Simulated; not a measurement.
# Si2Ir2Y, HSE06: a self-consistent calculation at fixed positions

Program: an electronic-structure code (development build), plane waves with its own PAW datasets. The cell is a known structure type with other elements put in, at an estimated volume. It was generated, and needn't be a real material.

## Input

Lengths are in Å, energies in eV and positions fractional. Keys for the starting density, mixing and convergence are left out.

```yaml
crystal:
  lattice:
    - [0.0, 4.059815, 0.0]
    - [4.059815, 0.0, 0.0]
    - [2.029908, 2.029908, -5.081215]
  atoms:
    - { symbol: Si, position: [0.373, 0.373, 0.254] }
    - { symbol: Si, position: [0.627, 0.627, 0.746] }
    - { symbol: Ir, position: [0.75, 0.25, 0.5] }
    - { symbol: Ir, position: [0.25, 0.75, 0.5] }
    - { symbol: "Y", position: [0.0, 0.0, 0.0] }
kpoints:
  mp_grid: { grid: [3, 3, 3], shift: [0, 0, 0] }
magnetization:
  spin_polarized: false
scf:
  occupations: { method: gaussian, width: 0.0126 }
hamiltonian:
  pseudopotentials: { kind: paw }
  xc: hse06
basis:
  ecutwfc: 420
```

## Result

The hybrid ran on the mesh above. Its free energy and density were then corrected to a 5×5×4 mesh, by adding the change that a PBE run showed between the two meshes.

- Free energy: -29003.8388 eV per cell, -5800.7678 eV per atom (its zero depends on the PAW datasets)
- Valence electrons: 53
- k-points at the start of the run: 6
- Spin: not polarised

Electrons near each atom are the smooth valence density's integral over a sphere (radii in Å: Si 1.40, Ir 1.40, Y 1.40). The spheres may overlap, only waves up to 11 Å⁻¹ are summed, and the values aren't ionic charges.

| Atom | Electrons |
|---|---|
| Si 1 | 4.03 |
| Si 2 | 4.03 |
| Ir 3 | 16.34 |
| Ir 4 | 16.34 |
| Y 5 | 8.78 |

Long-wave Fourier components of the smooth valence density, as its integral over the cell times exp(-iG·r), in electrons:

| h k l | d, Å | Re | Im |
|---|---|---|---|
| 0 0 1 | 5.081 | -20.0 | 0.00 |
| 0 1 0 | 3.770 | 4.07 | 0.00 |
| 0 1 1 | 3.770 | 4.07 | 0.00 |
| 1 0 0 | 3.770 | 4.07 | 0.00 |
| 1 0 1 | 3.770 | 4.07 | 0.00 |
| 1 1 1 | 2.871 | -12.4 | 0.00 |
| 1 -1 0 | 2.871 | -12.4 | 0.00 |
| 0 1 -1 | 2.601 | 5.28 | 0.00 |
| 1 0 2 | 2.601 | 5.28 | 0.00 |
| 1 0 -1 | 2.601 | 5.28 | 0.00 |
| 0 1 2 | 2.601 | 5.28 | 0.00 |
| 0 0 2 | 2.541 | 19.3 | 0.00 |
| 1 1 0 | 2.499 | 20.1 | 0.00 |
| 1 1 2 | 2.499 | 20.1 | 0.00 |

This state isn't known to be the ground state.
